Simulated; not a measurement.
# VF2, r2SCAN0: a self-consistent calculation at fixed positions

Program: an electronic-structure code (development build), plane waves with its own PAW datasets. The cell is a known structure type with other elements put in, at an estimated volume. It was generated, and needn't be a real material.

## Input

Lengths are in Å, energies in eV and positions fractional. Keys for the starting density, mixing and convergence are left out.

```yaml
crystal:
  lattice:
    - [0.0, 2.55572138, 2.55572138]
    - [2.55572138, 0.0, 2.55572138]
    - [2.55572138, 2.55572138, 0.0]
  atoms:
    - { symbol: V, position: [0.0, 0.0, 0.0], spin: 2.0 }
    - { symbol: F, position: [0.25, 0.25, 0.25], spin: 0.0 }
    - { symbol: F, position: [0.75, 0.75, 0.75], spin: 0.0 }
kpoints:
  mp_grid: { grid: [4, 4, 4], shift: [0, 0, 0] }
magnetization:
  spin_polarized: true
scf:
  occupations: { method: cold, width: 0.0577 }
hamiltonian:
  pseudopotentials: { kind: paw }
  xc: r2scan0
basis:
  ecutwfc: 500
```

## Result

The hybrid ran on the mesh above. Its free energy and density were then corrected to a 6×6×6 mesh, by adding the change that an r2SCAN run showed between the two meshes.

- Free energy: -4537.5359 eV per cell, -1512.5120 eV per atom (its zero depends on the PAW datasets)
- Valence electrons: 27
- Spin: collinear
- Total spin moment of the cell: about 3.0 μB

Electrons near each atom are the smooth valence density's integral over a sphere (radii in Å: V 1.40, F 0.96). The spheres may overlap, only waves up to 11 Å⁻¹ are summed, and the values aren't ionic charges. The spin moments are the program's own, from other spheres that don't overlap.

| Atom | Electrons | Spin moment, μB |
|---|---|---|
| V 1 | 11.89 | 2.45 |
| F 2 | 6.82 | 0.04 |
| F 3 | 6.82 | 0.04 |

Long-wave Fourier components of the smooth valence density, as its integral over the cell times exp(-iG·r), in electrons:

| h k l | d, Å | Re | Im |
|---|---|---|---|
| 0 0 1 | 2.951 | 8.29 | 0.00 |
| 0 1 0 | 2.951 | 8.29 | 0.00 |
| 1 0 0 | 2.951 | 8.29 | 0.00 |
| 1 1 1 | 2.951 | 8.28 | 0.00 |
| 0 1 1 | 2.556 | -2.59 | 0.00 |
| 1 0 1 | 2.556 | -2.59 | 0.00 |
| 1 1 0 | 2.556 | -2.59 | 0.00 |
| 0 1 -1 | 1.807 | 12.4 | 0.00 |
| 1 0 -1 | 1.807 | 12.4 | 0.00 |
| 1 1 2 | 1.807 | 12.2 | 0.00 |
| 1 2 1 | 1.807 | 12.2 | 0.00 |
| 1 -1 0 | 1.807 | 12.4 | 0.00 |
| 2 1 1 | 1.807 | 12.2 | 0.00 |
| 0 1 2 | 1.541 | 4.03 | 0.00 |

This state isn't known to be the ground state. A hybrid can settle in a wrong state on a partly filled d or f shell, so these values are doubtful.
